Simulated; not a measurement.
# Sr4Si4N8, r2SCAN: a self-consistent calculation at fixed positions

Program: an electronic-structure code (development build), plane waves with its own PAW datasets. The cell is strained, with displaced atoms. It was generated, and needn't be a real material.

## Input

Lengths are in Å, energies in eV and positions fractional. Keys for the starting density, mixing and convergence are left out.

```yaml
crystal:
  lattice:
    - [6.035399, -0.001879, 0.047228]
    - [-0.00229, 7.486431, -0.012627]
    - [-2.173837, -0.008052, 5.101015]
  atoms:
    - { symbol: Sr, position: [0.348862, 0.565902, 0.178282] }
    - { symbol: Sr, position: [0.660804, 0.059771, 0.331426] }
    - { symbol: Sr, position: [0.650576, 0.431512, 0.835787] }
    - { symbol: Sr, position: [0.35902, 0.939655, 0.689416] }
    - { symbol: Si, position: [0.098219, 0.147133, 0.049615] }
    - { symbol: Si, position: [0.87199, 0.646166, 0.434524] }
    - { symbol: Si, position: [0.857961, 0.870476, 0.928805] }
    - { symbol: Si, position: [0.124627, 0.379104, 0.594899] }
    - { symbol: "N", position: [0.216092, 0.592091, 0.601255] }
    - { symbol: "N", position: [0.765902, 0.090349, 0.890117] }
    - { symbol: "N", position: [0.809267, 0.399475, 0.435098] }
    - { symbol: "N", position: [0.209428, 0.921299, 0.100359] }
    - { symbol: "N", position: [0.220284, 0.216772, 0.395072] }
    - { symbol: "N", position: [0.794857, 0.723479, 0.143406] }
    - { symbol: "N", position: [0.790798, 0.76633, 0.599016] }
    - { symbol: "N", position: [0.222929, 0.28675, 0.905412] }
kpoints:
  mp_grid: { grid: [3, 3, 4], shift: [0.5, 0.5, 0.0] }
magnetization:
  spin_polarized: false
scf:
  occupations: { method: fermi_dirac }
  lower_state_search: "off"
hamiltonian:
  pseudopotentials: { kind: paw }
  xc: r2scan
basis:
  ecutwfc: 500
```

## Result

- Free energy: -19873.6689 eV per cell, -1242.1043 eV per atom (its zero depends on the PAW datasets)
- Energy extrapolated to zero smearing: -19873.6689 eV per cell
- Valence electrons: 96
- k-points at the start of the run: 19
- Spin: not polarised

Electrons near each atom are the smooth valence density's integral over a sphere (radii in Å: Sr 1.40, Si 1.40, N 1.02). The spheres may overlap, only waves up to 11 Å⁻¹ are summed, and the values aren't ionic charges.

| Atom | Electrons |
|---|---|
| Sr 1 | 8.06 |
| Sr 2 | 8.06 |
| Sr 3 | 8.05 |
| Sr 4 | 8.10 |
| Si 5 | 5.27 |
| Si 6 | 6.34 |
| Si 7 | 4.96 |
| Si 8 | 5.63 |
| N 9 | 5.09 |
| N 10 | 5.10 |
| N 11 | 5.04 |
| N 12 | 4.96 |
| N 13 | 4.97 |
| N 14 | 5.22 |
| N 15 | 5.29 |
| N 16 | 5.22 |

Long-wave Fourier components of the smooth valence density, as the integral over the cell of the density times exp(-iG·r), in electrons:

| h k l | d, Å | Re | Im |
|---|---|---|---|
| 0 1 0 | 7.486 | 0.11 | -0.39 |
| 1 0 0 | 5.571 | -1.83 | 0.67 |
| 0 0 1 | 5.118 | -0.64 | 0.68 |
| 1 0 -1 | 4.800 | -1.45 | -0.48 |
| 1 -1 0 | 4.473 | 2.62 | 0.85 |
| 1 1 0 | 4.465 | -4.60 | 1.26 |
| 0 1 -1 | 4.232 | 2.18 | -0.62 |
| 0 1 1 | 4.218 | 5.10 | -1.62 |
| 1 1 -1 | 4.043 | 6.40 | -0.21 |
| 1 -1 -1 | 4.038 | 5.58 | 2.44 |
| 0 2 0 | 3.743 | 6.70 | -0.22 |
| 1 0 1 | 3.204 | -1.19 | -2.60 |
| 1 -2 0 | 3.110 | -9.83 | -1.44 |
| 1 2 0 | 3.104 | -10.0 | -0.72 |

This state isn't known to be the ground state.
